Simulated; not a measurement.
# SeNd, r2SCAN: a self-consistent calculation at fixed positions

Program: an electronic-structure code (development build), plane waves with its own PAW datasets. The cell is a known structure type with other elements put in, at an estimated volume. It was generated, and needn't be a real material.

## Input

Lengths are in Å, energies in eV and positions fractional. Keys for the starting density, mixing and convergence are left out.

```yaml
crystal:
  lattice:
    - [0.0, 2.919162, 2.919162]
    - [2.919162, 0.0, 2.919162]
    - [2.919162, 2.919162, 0.0]
  atoms:
    - { symbol: Se, position: [0.5, 0.5, 0.5] }
    - { symbol: Nd, position: [0.0, 0.0, 0.0] }
kpoints:
  mp_grid: { grid: [5, 5, 5], shift: [0.0, 0.0, 0.0] }
magnetization:
  spin_polarized: false
scf:
  occupations: { method: gaussian, width: 0.2758 }
  lower_state_search: standard
hamiltonian:
  pseudopotentials: { kind: paw }
  xc: r2scan
basis:
  ecutwfc: 500
```

## Result

- Free energy: -12825.0022 eV per cell, -6412.5011 eV per atom (its zero depends on the PAW datasets)
- Energy extrapolated to zero smearing: -12824.8162 eV per cell
- Valence electrons: 30
- k-points at the start of the run: 63 (the crystal's symmetry wasn't imposed)
- Spin: not polarised

Electrons near each atom are the smooth valence density's integral over a sphere (radii in Å: Se 1.40, Nd 1.40). The spheres may overlap, only waves up to 11 Å⁻¹ are summed, and the values aren't ionic charges.

| Atom | Electrons |
|---|---|
| Se 1 | 15.31 |
| Nd 2 | 11.62 |

Long-wave Fourier components of the smooth valence density, as its integral over the cell times exp(-iG·r), in electrons:

| h k l | d, Å | Re | Im |
|---|---|---|---|
| 0 1 0 | 3.371 | -4.23 | 0.00 |
| 1 0 0 | 3.371 | -4.24 | 0.00 |
| 0 0 1 | 3.371 | -4.24 | 0.00 |
| 1 1 1 | 3.371 | -4.24 | 0.00 |
| 0 1 1 | 2.919 | 17.1 | 0.00 |
| 1 0 1 | 2.919 | 17.1 | 0.00 |
| 1 1 0 | 2.919 | 17.1 | 0.00 |
| 0 1 -1 | 2.064 | 11.5 | 0.00 |
| 1 0 -1 | 2.064 | 11.5 | 0.00 |
| 1 -1 0 | 2.064 | 11.5 | 0.00 |
| 1 1 2 | 2.064 | 11.5 | 0.00 |
| 1 2 1 | 2.064 | 11.5 | 0.00 |
| 2 1 1 | 2.064 | 11.5 | 0.00 |
| 1 -1 1 | 1.760 | -4.57 | 0.00 |

This state isn't known to be the ground state.
